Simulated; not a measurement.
# Nb2B2O8, r2SCAN: a self-consistent calculation at fixed positions

Program: an electronic-structure code (development build), plane waves with its own PAW datasets. The cell is disordered. It was generated, and needn't be a real material.

## Input

Lengths are in Å, energies in eV and positions fractional. Keys for the starting density, mixing and convergence are left out.

```yaml
crystal:
  lattice:
    - [5.242618, 0.201361, -0.48678]
    - [-0.345977, 4.338631, -0.554946]
    - [-0.390233, -0.446332, 4.858297]
  atoms:
    - { symbol: Nb, position: [0.130643, 0.567048, 0.37471] }
    - { symbol: Nb, position: [0.587807, 0.00476, 0.380884] }
    - { symbol: B, position: [0.93688, 0.413585, 0.831214] }
    - { symbol: B, position: [0.48934, 0.437545, 0.106163] }
    - { symbol: O, position: [0.343167, 0.67119, 0.85775] }
    - { symbol: O, position: [0.003389, 0.032793, 0.245205] }
    - { symbol: O, position: [0.298331, 0.063129, 0.957619] }
    - { symbol: O, position: [0.030062, 0.065741, 0.607378] }
    - { symbol: O, position: [0.325286, 0.275357, 0.703908] }
    - { symbol: O, position: [0.783938, 0.236564, 0.068569] }
    - { symbol: O, position: [0.674151, 0.607061, 0.645348] }
    - { symbol: O, position: [0.026702, 0.815109, 0.832298] }
kpoints:
  mp_grid: { grid: [4, 4, 4], shift: [0.5, 0.5, 0.0] }
magnetization:
  spin_polarized: false
scf:
  occupations: { method: methfessel_paxton, width: 0.228 }
  lower_state_search: "off"
hamiltonian:
  pseudopotentials: { kind: paw }
  xc: r2scan
basis:
  ecutwfc: 500
```

## Result

- Free energy: -13956.3114 eV per cell, -1163.0259 eV per atom (its zero depends on the PAW datasets)
- Energy extrapolated to zero smearing: -13956.3086 eV per cell
- Valence electrons: 80
- k-points at the start of the run: 32
- Spin: not polarised

Electrons near each atom are the smooth valence density's integral over a sphere (radii in Å: Nb 1.40, B 1.15, O 0.95). The spheres may overlap, only waves up to 11 Å⁻¹ are summed, and the values aren't ionic charges.

| Atom | Electrons |
|---|---|
| Nb 1 | 11.08 |
| Nb 2 | 10.98 |
| B 3 | 2.62 |
| B 4 | 2.68 |
| O 5 | 5.58 |
| O 6 | 5.60 |
| O 7 | 5.63 |
| O 8 | 5.67 |
| O 9 | 5.63 |
| O 10 | 5.65 |
| O 11 | 5.53 |
| O 12 | 5.57 |

Long-wave Fourier components of the smooth valence density, as the integral over the cell of the density times exp(-iG·r), in electrons:

| h k l | d, Å | Re | Im |
|---|---|---|---|
| 1 0 0 | 5.176 | 5.53 | -7.73 |
| 0 0 1 | 4.703 | -4.05 | 2.11 |
| 0 1 0 | 4.280 | 6.86 | -0.95 |
| 1 0 -1 | 3.853 | -6.76 | -1.11 |
| 0 1 -1 | 3.578 | 4.74 | 1.92 |
| 1 -1 0 | 3.415 | -0.71 | 1.42 |
| 1 0 1 | 3.199 | 5.20 | -3.97 |
| 1 1 0 | 3.194 | 4.32 | 4.16 |
| 1 1 -1 | 3.065 | 2.63 | -6.33 |
| 0 1 1 | 2.870 | -2.34 | -7.19 |
| 1 -1 1 | 2.834 | 6.30 | 6.59 |
| 1 -1 -1 | 2.697 | -10.6 | -17.7 |
| 2 0 0 | 2.588 | 2.05 | -5.28 |
| 2 0 -1 | 2.468 | 2.00 | 18.6 |

This state isn't known to be the ground state.
